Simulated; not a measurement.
# H, a composed functional: a self-consistent calculation at fixed positions

Program: an electronic-structure code (development build), plane waves with its own PAW datasets. The system is an isolated atom, molecule or cluster in a periodic box.

## Input

Lengths are in Å, energies in eV and positions fractional. Keys for the starting density, mixing and convergence are left out.

```yaml
crystal:
  lattice:
    - [8.941241, 0.0, 0.0]
    - [0.0, 8.965447, 0.0]
    - [0.0, 0.0, 8.967084]
  atoms:
    - { symbol: H, position: [0.5, 0.5, 0.5], spin: -0.38 }
kpoints:
  mp_grid: { grid: [1, 1, 1], shift: [0.0, 0.0, 0.0] }
magnetization:
  spin_polarized: true
scf:
  occupations: { method: gaussian, width: 0.012 }
hamiltonian:
  pseudopotentials: { kind: paw }
  xc:
    exchange: { pbe: { weight: 1.0, kappa: 1.088, mu: 0.2559 } }
    correlation: lyp
basis:
  ecutwfc: 420
```

## Result

- Free energy: -13.6710 eV per cell, -13.6710 eV per atom (its zero depends on the PAW datasets)
- Valence electrons: 1
- Spin: collinear
- Total spin moment of the cell: about -1.0 μB

Electrons near each atom are the smooth valence density's integral over a sphere (radii in Å: H 0.66). The spheres may overlap, only waves up to 11 Å⁻¹ are summed, and the values aren't ionic charges. The spin moments are the program's own, from other spheres that don't overlap.

| Atom | Electrons | Spin moment, μB |
|---|---|---|
| H 1 | 0.45 | -1.00 |

Long-wave Fourier components of the smooth valence density, as its integral over the cell times exp(-iG·r), in electrons:

| h k l | d, Å | Re | Im |
|---|---|---|---|
| 0 0 1 | 8.967 | -0.93 | 0.00 |
| 0 1 0 | 8.965 | -0.93 | 0.00 |
| 1 0 0 | 8.941 | -0.93 | 0.00 |
| 0 1 1 | 6.340 | 0.87 | 0.00 |
| 0 1 -1 | 6.340 | 0.87 | 0.00 |
| 1 0 1 | 6.332 | 0.87 | 0.00 |
| 1 0 -1 | 6.332 | 0.87 | 0.00 |
| 1 1 0 | 6.331 | 0.87 | 0.00 |
| 1 -1 0 | 6.331 | 0.87 | 0.00 |
| 1 1 1 | 5.172 | -0.81 | 0.00 |
| 1 1 -1 | 5.172 | -0.81 | 0.00 |
| 1 -1 1 | 5.172 | -0.81 | 0.00 |
| 1 -1 -1 | 5.172 | -0.81 | 0.00 |
| 0 0 2 | 4.484 | 0.76 | 0.00 |

This state isn't known to be the ground state.
